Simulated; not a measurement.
# Ca4Sb2, r2SCAN: a self-consistent calculation at fixed positions

Program: an electronic-structure code (development build), plane waves with its own PAW datasets. The cell is a slab in vacuum. It was generated, and needn't be a real material.

## Input

Lengths are in Å, energies in eV and positions fractional. Keys for the starting density, mixing and convergence are left out.

```yaml
crystal:
  lattice:
    - [4.900349, 0.0, 0.0]
    - [-2.095962, -8.575551, 0.0]
    - [0.0, 0.0, 14.003336]
  atoms:
    - { symbol: Ca, position: [0.617516, 0.164208, 0.179955] }
    - { symbol: Ca, position: [0.031112, 0.995849, 0.060129] }
    - { symbol: Ca, position: [0.715569, 0.543488, 0.261682] }
    - { symbol: Ca, position: [0.340982, 0.709611, 0.096768] }
    - { symbol: Sb, position: [0.868662, 0.891267, 0.236937] }
    - { symbol: Sb, position: [0.188139, 0.329699, 0.126891] }
kpoints:
  mp_grid: { grid: [4, 2, 1], shift: [0.5, 0.5, 0.0] }
magnetization:
  spin_polarized: false
scf:
  occupations: { method: fermi_dirac }
  lower_state_search: "off"
hamiltonian:
  pseudopotentials: { kind: paw }
  xc: r2scan
basis:
  ecutwfc: 500
```

## Result

- Free energy: -20285.7391 eV per cell, -3380.9565 eV per atom (its zero depends on the PAW datasets)
- Energy extrapolated to zero smearing: -20285.6695 eV per cell
- Valence electrons: 70
- k-points at the start of the run: 4
- Spin: not polarised

Electrons near each atom are the smooth valence density's integral over a sphere (radii in Å: Ca 1.40, Sb 1.40). The spheres may overlap, only waves up to 11 Å⁻¹ are summed, and the values aren't ionic charges.

| Atom | Electrons |
|---|---|
| Ca 1 | 8.50 |
| Ca 2 | 8.54 |
| Ca 3 | 8.33 |
| Ca 4 | 8.33 |
| Sb 5 | 13.25 |
| Sb 6 | 13.24 |

Long-wave Fourier components of the smooth valence density, as its integral over the cell times exp(-iG·r), in electrons:

| h k l | d, Å | Re | Im |
|---|---|---|---|
| 0 0 1 | 14.003 | 31.7 | -52.3 |
| 0 1 0 | 8.576 | 7.16 | 0.24 |
| 0 1 1 | 7.313 | 5.53 | -7.74 |
| 0 1 -1 | 7.313 | 4.42 | -0.28 |
| 0 0 2 | 7.002 | -18.5 | -35.3 |
| 0 1 2 | 5.423 | -7.54 | -5.91 |
| 0 1 -2 | 5.423 | 8.63 | 0.55 |
| 1 0 0 | 4.760 | 8.81 | 2.21 |
| 0 0 3 | 4.668 | -16.2 | -1.42 |
| 1 -1 0 | 4.658 | 17.8 | 6.24 |
| 1 0 1 | 4.507 | 13.0 | -16.7 |
| 1 0 -1 | 4.507 | -3.43 | -6.26 |
| 1 -1 1 | 4.420 | 7.71 | -5.05 |
| 1 -1 -1 | 4.420 | 2.76 | 22.6 |

This state isn't known to be the ground state.
